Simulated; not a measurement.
# HfPt3, a composed functional: a self-consistent calculation at fixed positions

Program: an electronic-structure code (development build), plane waves with its own PAW datasets. The cell is a known structure type with other elements put in, then strained and with its atoms displaced. It was generated, and needn't be a real material.

## Input

Lengths are in Å, energies in eV and positions fractional. Keys for the starting density, mixing and convergence are left out.

```yaml
crystal:
  lattice:
    - [3.923989, -0.004893, -0.005021]
    - [-0.004893, 3.928495, 0.005026]
    - [-0.005021, 0.005026, 3.927084]
  atoms:
    - { symbol: Hf, position: [0.942253, 0.019048, 0.045577] }
    - { symbol: Pt, position: [0.955261, 0.488791, 0.445983] }
    - { symbol: Pt, position: [0.523082, 0.015461, 0.475528] }
    - { symbol: Pt, position: [0.530522, 0.494206, 0.979268] }
kpoints:
  mp_grid: { grid: [5, 5, 5], shift: [0.0, 0.0, 0.0] }
magnetization:
  spin_polarized: false
scf:
  occupations: { method: fermi_dirac }
  lower_state_search: "off"
hamiltonian:
  pseudopotentials: { kind: paw }
  xc:
    exchange: { pbe: { weight: 1.0, kappa: 0.872, mu: 0.2228 } }
    correlation: pbesol
basis:
  ecutwfc: 420
```

## Result

- Free energy: -53380.6901 eV per cell, -13345.1725 eV per atom (its zero depends on the PAW datasets)
- Energy extrapolated to zero smearing: -53380.6866 eV per cell
- Valence electrons: 80
- k-points at the start of the run: 63
- Spin: not polarised

Electrons near each atom are the smooth valence density's integral over a sphere (radii in Å: Hf 1.40, Pt 1.40). The spheres may overlap, only waves up to 11 Å⁻¹ are summed, and the values aren't ionic charges.

| Atom | Electrons |
|---|---|
| Hf 1 | 24.71 |
| Pt 2 | 17.53 |
| Pt 3 | 17.48 |
| Pt 4 | 17.44 |

Long-wave Fourier components of the smooth valence density, as its integral over the cell times exp(-iG·r), in electrons:

| h k l | d, Å | Re | Im |
|---|---|---|---|
| 0 1 0 | 3.929 | 6.73 | -5.14 |
| 0 0 1 | 3.927 | 6.90 | -10.5 |
| 1 0 0 | 3.924 | 5.47 | 15.4 |
| 0 1 1 | 2.781 | 4.37 | -4.80 |
| 1 -1 0 | 2.780 | 4.49 | 3.84 |
| 1 0 -1 | 2.779 | 3.14 | 10.9 |
| 0 1 -1 | 2.774 | 6.18 | 3.52 |
| 1 1 0 | 2.773 | 6.72 | 1.40 |
| 1 0 1 | 2.772 | 8.28 | -3.87 |
| 1 -1 -1 | 2.273 | 32.7 | 4.30 |
| 1 1 -1 | 2.265 | 34.4 | 1.88 |
| 1 1 1 | 2.265 | 35.4 | 3.48 |
| 1 -1 1 | 2.265 | 35.7 | 6.82 |
| 0 2 0 | 1.964 | 29.8 | -2.67 |

This state isn't known to be the ground state.
